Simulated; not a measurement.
# PdMn3N, HSE06: a self-consistent calculation at fixed positions

Program: an electronic-structure code (development build), plane waves with its own PAW datasets. The cell is a known structure type with other elements put in, then strained and with its atoms displaced. It was generated, and needn't be a real material.

## Input

Lengths are in Å, energies in eV and positions fractional. Keys for the starting density, mixing and convergence are left out.

```yaml
crystal:
  lattice:
    - [3.915161, -0.001126, 0.016395]
    - [-0.001126, 3.915558, -0.013094]
    - [0.016395, -0.013094, 3.912333]
  atoms:
    - { symbol: Pd, position: [0.019481, 0.980005, 0.019333], spin: 1.0 }
    - { symbol: Mn, position: [0.996874, 0.546486, 0.489455], spin: 4.5 }
    - { symbol: Mn, position: [0.545856, 0.973276, 0.528446], spin: 4.5 }
    - { symbol: Mn, position: [0.486328, 0.47268, 0.941029], spin: 4.5 }
    - { symbol: "N", position: [0.519821, 0.438741, 0.501855] }
kpoints:
  mp_grid: { grid: [5, 5, 5], shift: [0, 0, 0] }
magnetization:
  spin_polarized: true
scf:
  occupations: { method: fermi_dirac }
hamiltonian:
  pseudopotentials: { kind: paw }
  xc: hse06
basis:
  ecutwfc: 420
```

## Result

- Free energy: -19053.9794 eV per cell, -3810.7959 eV per atom (its zero depends on the PAW datasets)
- Energy extrapolated to zero smearing: -19053.9527 eV per cell
- Valence electrons: 68
- k-points at the start of the run: 63
- Spin: collinear
- Total spin moment of the cell: about 4.0 μB

Electrons near each atom are the smooth valence density's integral over a sphere (radii in Å: Pd 1.40, Mn 1.40, N 1.02). The spheres may overlap, only waves up to 11 Å⁻¹ are summed, and the values aren't ionic charges. The spin moments are the program's own, from other spheres that don't overlap.

| Atom | Electrons | Spin moment, μB |
|---|---|---|
| Pd 1 | 17.55 | 0.14 |
| Mn 2 | 14.84 | 3.44 |
| Mn 3 | 15.00 | -3.21 |
| Mn 4 | 15.13 | 3.07 |
| N 5 | 5.35 | -0.03 |

Long-wave Fourier components of the smooth valence density, as its integral over the cell times exp(-iG·r), in electrons:

| h k l | d, Å | Re | Im |
|---|---|---|---|
| 0 1 0 | 3.916 | -1.24 | 3.63 |
| 1 0 0 | 3.915 | -1.50 | 1.40 |
| 0 0 1 | 3.912 | -2.64 | 4.01 |
| 1 0 1 | 2.779 | 3.94 | -12.8 |
| 0 1 -1 | 2.777 | 3.86 | -0.89 |
| 1 -1 0 | 2.769 | 4.99 | -3.83 |
| 1 1 0 | 2.768 | 4.26 | 7.22 |
| 0 1 1 | 2.758 | 5.19 | -5.96 |
| 1 0 -1 | 2.756 | 4.57 | 1.79 |
| 1 -1 1 | 2.272 | 28.7 | -1.37 |
| 1 1 1 | 2.261 | 29.3 | -0.89 |
| 1 1 -1 | 2.258 | 30.9 | -2.87 |
| 1 -1 -1 | 2.249 | 30.1 | -3.84 |
| 0 2 0 | 1.958 | 28.3 | 4.04 |

This state isn't known to be the ground state.
